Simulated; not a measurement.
# LaB6, r2SCAN: a self-consistent calculation at fixed positions

Program: an electronic-structure code (development build), plane waves with its own PAW datasets. The cell is disordered. It was generated, and needn't be a real material.

## Input

Lengths are in Å, energies in eV and positions fractional. Keys for the starting density, mixing and convergence are left out.

```yaml
crystal:
  lattice:
    - [4.763697, 0.143171, 0.36962]
    - [0.485574, 3.902109, -0.525828]
    - [0.39966, 0.409999, 3.854585]
  atoms:
    - { symbol: La, position: [0.45656, 0.501024, 0.941539] }
    - { symbol: B, position: [0.292209, 0.918531, 0.483804] }
    - { symbol: B, position: [0.783886, 0.940747, 0.052878] }
    - { symbol: B, position: [0.037888, 0.198059, 0.814287] }
    - { symbol: B, position: [0.853321, 0.30542, 0.303313] }
    - { symbol: B, position: [0.999835, 0.688406, 0.411175] }
    - { symbol: B, position: [0.658434, 0.97278, 0.528081] }
kpoints:
  mp_grid: { grid: [4, 5, 5], shift: [0.5, 0.5, 0.5] }
magnetization:
  spin_polarized: false
scf:
  occupations: { method: gaussian, width: 0.0231 }
  lower_state_search: "off"
hamiltonian:
  pseudopotentials: { kind: paw }
  xc: r2scan
basis:
  ecutwfc: 500
```

## Result

- Free energy: -7199.1803 eV per cell, -1028.4543 eV per atom (its zero depends on the PAW datasets)
- Energy extrapolated to zero smearing: -7199.1798 eV per cell
- Valence electrons: 29
- k-points at the start of the run: 50
- Spin: not polarised

Electrons near each atom are the smooth valence density's integral over a sphere (radii in Å: La 1.40, B 1.15). The spheres may overlap, only waves up to 11 Å⁻¹ are summed, and the values aren't ionic charges.

| Atom | Electrons |
|---|---|
| La 1 | 8.57 |
| B 2 | 2.96 |
| B 3 | 3.00 |
| B 4 | 2.85 |
| B 5 | 2.97 |
| B 6 | 2.95 |
| B 7 | 3.16 |

Long-wave Fourier components of the smooth valence density, as its integral over the cell times exp(-iG·r), in electrons:

| h k l | d, Å | Re | Im |
|---|---|---|---|
| 1 0 0 | 4.650 | -2.52 | 1.14 |
| 0 1 0 | 3.924 | -1.39 | 0.23 |
| 0 0 1 | 3.829 | 1.99 | 0.65 |
| 1 0 1 | 3.269 | -1.56 | -2.24 |
| 1 1 0 | 3.242 | 3.83 | 0.95 |
| 1 -1 0 | 2.803 | 1.70 | 2.51 |
| 0 1 -1 | 2.800 | -4.59 | -0.98 |
| 1 0 -1 | 2.718 | -4.13 | 1.54 |
| 0 1 1 | 2.685 | -2.76 | -1.76 |
| 1 1 1 | 2.599 | 3.71 | 1.74 |
| 1 -1 1 | 2.432 | 3.50 | 4.42 |
| 1 1 -1 | 2.366 | 2.16 | 0.31 |
| 2 0 0 | 2.325 | 1.42 | 1.40 |
| 2 0 1 | 2.175 | 2.33 | 2.18 |

This state isn't known to be the ground state.
